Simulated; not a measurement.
# La, PBE: a self-consistent calculation at fixed positions

Program: an electronic-structure code (development build), plane waves with its own PAW datasets. The cell is a known structure type with other elements put in, at an estimated volume. It was generated, and needn't be a real material.

## Input

Lengths are in Å, energies in eV and positions fractional. Keys for the starting density, mixing and convergence are left out.

```yaml
crystal:
  lattice:
    - [-1.994713, 1.994713, 1.994713]
    - [1.994713, -1.994713, 1.994713]
    - [1.994713, 1.994713, -1.994713]
  atoms:
    - { symbol: La, position: [0.0, 0.0, 0.0] }
kpoints:
  mp_grid: { grid: [6, 6, 6], shift: [0.0, 0.0, 0.0] }
magnetization:
  spin_polarized: false
scf:
  occupations: { method: fermi_dirac, width: 0.0112 }
  lower_state_search: "off"
hamiltonian:
  pseudopotentials: { kind: paw }
  xc: pbe
basis:
  ecutwfc: 420
```

## Result

- Free energy: -6249.8280 eV per cell, -6249.8280 eV per atom (its zero depends on the PAW datasets)
- Energy extrapolated to zero smearing: -6249.8273 eV per cell
- Valence electrons: 11
- k-points at the start of the run: 16
- Spin: not polarised

Electrons near each atom are the smooth valence density's integral over a sphere (radii in Å: La 1.40). The spheres may overlap, only waves up to 11 Å⁻¹ are summed, and the values aren't ionic charges.

| Atom | Electrons |
|---|---|
| La 1 | 8.39 |

Long-wave Fourier components of the smooth valence density, as its integral over the cell times exp(-iG·r), in electrons:

| h k l | d, Å | Re | Im |
|---|---|---|---|
| 1 0 -1 | 2.821 | 3.53 | 0.00 |
| 1 -1 0 | 2.821 | 3.53 | 0.00 |
| 0 0 1 | 2.821 | 3.53 | 0.00 |
| 0 1 0 | 2.821 | 3.53 | 0.00 |
| 0 1 -1 | 2.821 | 3.53 | 0.00 |
| 1 0 0 | 2.821 | 3.53 | 0.00 |
| 1 -1 -1 | 1.995 | 1.39 | 0.00 |
| 1 1 -1 | 1.995 | 1.39 | 0.00 |
| 1 -1 1 | 1.995 | 1.39 | 0.00 |
| 1 0 -2 | 1.629 | 0.38 | 0.00 |
| 1 1 -2 | 1.629 | 0.38 | 0.00 |
| 1 -2 0 | 1.629 | 0.38 | 0.00 |
| 1 -2 1 | 1.629 | 0.38 | 0.00 |
| 2 0 -1 | 1.629 | 0.38 | 0.00 |

This state isn't known to be the ground state.
